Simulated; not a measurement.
# Os2Pt, LDA: a self-consistent calculation at fixed positions

Program: an electronic-structure code (development build), plane waves with its own PAW datasets. The cell is a known structure type with other elements put in, at an estimated volume. It was generated, and needn't be a real material.

## Input

Lengths are in Å, energies in eV and positions fractional. Keys for the starting density, mixing and convergence are left out.

```yaml
crystal:
  lattice:
    - [4.32103994, 0.0, 0.0]
    - [-2.16051997, 3.74213361, 0.0]
    - [0.0, 0.0, 2.73151464]
  atoms:
    - { symbol: Os, position: [0.3333, 0.6667, 0.5] }
    - { symbol: Os, position: [0.6666, 0.3333, 0.5] }
    - { symbol: Pt, position: [0.0, 0.0, 0.0] }
kpoints:
  mp_grid: { grid: [5, 5, 7], shift: [0.0, 0.0, 0.5] }
magnetization:
  spin_polarized: false
scf:
  occupations: { method: fermi_dirac }
  lower_state_search: "off"
hamiltonian:
  pseudopotentials: { kind: paw }
  xc: lda
basis:
  ecutwfc: 420
```

## Result

- Free energy: -34480.5766 eV per cell, -11493.5255 eV per atom (its zero depends on the PAW datasets)
- Energy extrapolated to zero smearing: -34480.5105 eV per cell
- Valence electrons: 50
- k-points at the start of the run: 36
- Spin: not polarised

Electrons near each atom are the smooth valence density's integral over a sphere (radii in Å: Os 1.40, Pt 1.40). The spheres may overlap, only waves up to 11 Å⁻¹ are summed, and the values aren't ionic charges.

| Atom | Electrons |
|---|---|
| Os 1 | 15.13 |
| Os 2 | 15.13 |
| Pt 3 | 17.20 |

Long-wave Fourier components of the smooth valence density, as its integral over the cell times exp(-iG·r), in electrons:

| h k l | d, Å | Re | Im |
|---|---|---|---|
| 0 1 0 | 3.742 | 1.89 | 0.00 |
| 1 0 0 | 3.742 | 1.89 | 0.00 |
| 1 -1 0 | 3.742 | 1.89 | 0.00 |
| 0 0 1 | 2.732 | -6.45 | 0.00 |
| 0 1 1 | 2.206 | 13.5 | 0.00 |
| 0 1 -1 | 2.206 | 13.5 | 0.00 |
| 1 0 1 | 2.206 | 13.5 | 0.00 |
| 1 0 -1 | 2.206 | 13.5 | 0.00 |
| 1 -1 1 | 2.206 | 13.5 | 0.00 |
| 1 -1 -1 | 2.206 | 13.5 | 0.00 |
| 1 1 0 | 2.160 | 18.8 | 0.00 |
| 1 -2 0 | 2.160 | 18.8 | 0.00 |
| 2 -1 0 | 2.160 | 18.8 | 0.01 |
| 0 2 0 | 1.871 | 1.30 | 0.00 |

This state isn't known to be the ground state.
